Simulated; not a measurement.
# Ru6CeAs4, PBE: a self-consistent calculation at fixed positions

Program: an electronic-structure code (development build), plane waves with its own PAW datasets. The cell is a known structure type with other elements put in, then strained and with its atoms displaced. It was generated, and needn't be a real material.

## Input

Lengths are in Å, energies in eV and positions fractional. Keys for the starting density, mixing and convergence are left out.

```yaml
crystal:
  lattice:
    - [7.39402, 0.178516, -0.050176]
    - [-3.542411, 6.449716, 0.4024]
    - [-0.026164, 0.227189, 3.744203]
  atoms:
    - { symbol: Ru, position: [0.534034, 0.463164, 0.008484] }
    - { symbol: Ru, position: [0.930037, 0.464086, 0.00826] }
    - { symbol: Ru, position: [0.535361, 0.070491, 0.992491] }
    - { symbol: Ce, position: [0.003913, 0.99753, 0.000525] }
    - { symbol: As, position: [0.80458, 0.188159, 0.491167] }
    - { symbol: As, position: [0.372321, 0.177198, 0.501957] }
    - { symbol: As, position: [0.807102, 0.626381, 0.501245] }
    - { symbol: As, position: [0.334564, 0.67424, 0.982532] }
    - { symbol: Ru, position: [0.195643, 0.794999, 0.508284] }
    - { symbol: Ru, position: [0.603006, 0.802088, 0.503276] }
    - { symbol: Ru, position: [0.19683, 0.401172, 0.482553] }
kpoints:
  mp_grid: { grid: [3, 3, 5], shift: [0.0, 0.5, 0.5] }
magnetization:
  spin_polarized: false
scf:
  occupations: { method: fermi_dirac }
  lower_state_search: "off"
hamiltonian:
  pseudopotentials: { kind: paw }
  xc: pbe
basis:
  ecutwfc: 420
```

## Result

- Free energy: -61275.6956 eV per cell, -5570.5178 eV per atom (its zero depends on the PAW datasets)
- Energy extrapolated to zero smearing: -61275.5370 eV per cell
- Valence electrons: 168
- k-points at the start of the run: 23
- Spin: not polarised

Electrons near each atom are the smooth valence density's integral over a sphere (radii in Å: Ru 1.40, Ce 1.40, As 1.40). The spheres may overlap, only waves up to 11 Å⁻¹ are summed, and the values aren't ionic charges.

| Atom | Electrons |
|---|---|
| Ru 1 | 15.15 |
| Ru 2 | 15.19 |
| Ru 3 | 15.23 |
| Ce 4 | 9.39 |
| As 5 | 14.44 |
| As 6 | 14.49 |
| As 7 | 14.48 |
| As 8 | 14.69 |
| Ru 9 | 15.34 |
| Ru 10 | 15.29 |
| Ru 11 | 15.21 |

Long-wave Fourier components of the smooth valence density, as its integral over the cell times exp(-iG·r), in electrons:

| h k l | d, Å | Re | Im |
|---|---|---|---|
| 1 0 0 | 6.562 | -14.3 | -2.26 |
| 0 1 0 | 6.498 | -13.0 | 3.45 |
| 1 -1 0 | 6.291 | -15.4 | 1.63 |
| 1 1 0 | 3.820 | -6.26 | -0.23 |
| 0 0 1 | 3.724 | -16.5 | -0.25 |
| 2 -1 0 | 3.693 | -5.55 | 0.69 |
| 1 -2 0 | 3.659 | -5.19 | -1.70 |
| 0 1 1 | 3.410 | -12.7 | -0.10 |
| 1 -1 -1 | 3.312 | -9.92 | -0.27 |
| 1 0 1 | 3.302 | -8.44 | -0.87 |
| 2 0 0 | 3.281 | -4.39 | 9.26 |
| 0 2 0 | 3.249 | -3.61 | -11.8 |
| 1 0 -1 | 3.180 | -10.5 | 2.25 |
| 2 -2 0 | 3.145 | -1.84 | -12.6 |

This state isn't known to be the ground state.
